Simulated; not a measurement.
# F6P2Mn2, PBE +U: a self-consistent calculation at fixed positions

Program: an electronic-structure code (development build), plane waves with its own PAW datasets. The cell is a known structure type with other elements put in, at an estimated volume. It was generated, and needn't be a real material.

## Input

Lengths are in Å, energies in eV and positions fractional. Keys for the starting density, mixing and convergence are left out.

```yaml
crystal:
  lattice:
    - [3.77421425, 3.77421425, 0.0]
    - [0.0, 3.77421425, 3.77421425]
    - [3.77421425, 0.0, 3.77421425]
  atoms:
    - { symbol: F, position: [0.25, 0.75, 0.25] }
    - { symbol: F, position: [0.75, 0.25, 0.75] }
    - { symbol: F, position: [0.25, 0.25, 0.75] }
    - { symbol: F, position: [0.75, 0.75, 0.25] }
    - { symbol: F, position: [0.25, 0.75, 0.75] }
    - { symbol: F, position: [0.75, 0.25, 0.25] }
    - { symbol: P, position: [0.25, 0.25, 0.25] }
    - { symbol: P, position: [0.75, 0.75, 0.75] }
    - { symbol: Mn, position: [0.0, 0.0, 0.0], spin: 4.5 }
    - { symbol: Mn, position: [0.5, 0.5, 0.5], spin: 4.5 }
kpoints:
  mp_grid: { grid: [4, 4, 4], shift: [0.0, 0.0, 0.0] }
magnetization:
  spin_polarized: true
scf:
  occupations: { method: gaussian, width: 0.115 }
hamiltonian:
  pseudopotentials: { kind: paw }
  xc: pbe
  hubbard:
    projectors: all-electron-ortho-atomic
    sites:
      - { species: Mn, l: d, u_eff: 2.08 }
      - { species: F, l: p, u_eff: 0.0 }
    v: [{ species: [Mn, F], l: [d, p], v: 0.71, r_cut: 2.265 }]
basis:
  ecutwfc: 420
```

## Result

- Free energy: -14149.7176 eV per cell, -1414.9718 eV per atom (its zero depends on the PAW datasets)
- Energy extrapolated to zero smearing: -14149.7013 eV per cell
- Valence electrons: 82
- k-points at the start of the run: 36 (the crystal's symmetry wasn't imposed)
- Spin: collinear
- Total spin moment of the cell: about 8.9 μB

Electrons near each atom are the smooth valence density's integral over a sphere (radii in Å: F 0.96, P 1.39, Mn 1.40). The spheres may overlap, only waves up to 11 Å⁻¹ are summed, and the values aren't ionic charges. The spin moments are the program's own, from other spheres that don't overlap.

| Atom | Electrons | Spin moment, μB |
|---|---|---|
| F 1 | 6.79 | 0.07 |
| F 2 | 6.79 | 0.07 |
| F 3 | 6.79 | 0.07 |
| F 4 | 6.79 | 0.07 |
| F 5 | 6.79 | 0.07 |
| F 6 | 6.79 | 0.07 |
| P 7 | 3.91 | -1.40 |
| P 8 | 3.91 | 1.40 |
| Mn 9 | 15.62 | 3.58 |
| Mn 10 | 15.62 | 3.58 |

Long-wave Fourier components of the smooth valence density, as its integral over the cell times exp(-iG·r), in electrons:

| h k l | d, Å | Re | Im |
|---|---|---|---|
| 1 0 1 | 3.774 | 29.8 | 0.00 |
| 0 1 1 | 3.774 | 29.8 | 0.00 |
| 1 1 0 | 3.774 | 29.8 | 0.00 |
| 1 1 2 | 2.669 | 11.4 | 0.00 |
| 1 -1 0 | 2.669 | 11.4 | 0.00 |
| 2 1 1 | 2.669 | 11.4 | 0.00 |
| 0 1 -1 | 2.669 | 11.4 | 0.00 |
| 1 0 -1 | 2.669 | 11.4 | 0.00 |
| 1 2 1 | 2.669 | 11.4 | 0.00 |
| 2 0 0 | 2.179 | -10.9 | 0.00 |
| 2 2 2 | 2.179 | -10.9 | 0.00 |
| 0 0 2 | 2.179 | -10.9 | 0.00 |
| 0 2 0 | 2.179 | -10.9 | 0.00 |
| 2 0 2 | 1.887 | 37.2 | 0.00 |

This state isn't known to be the ground state.
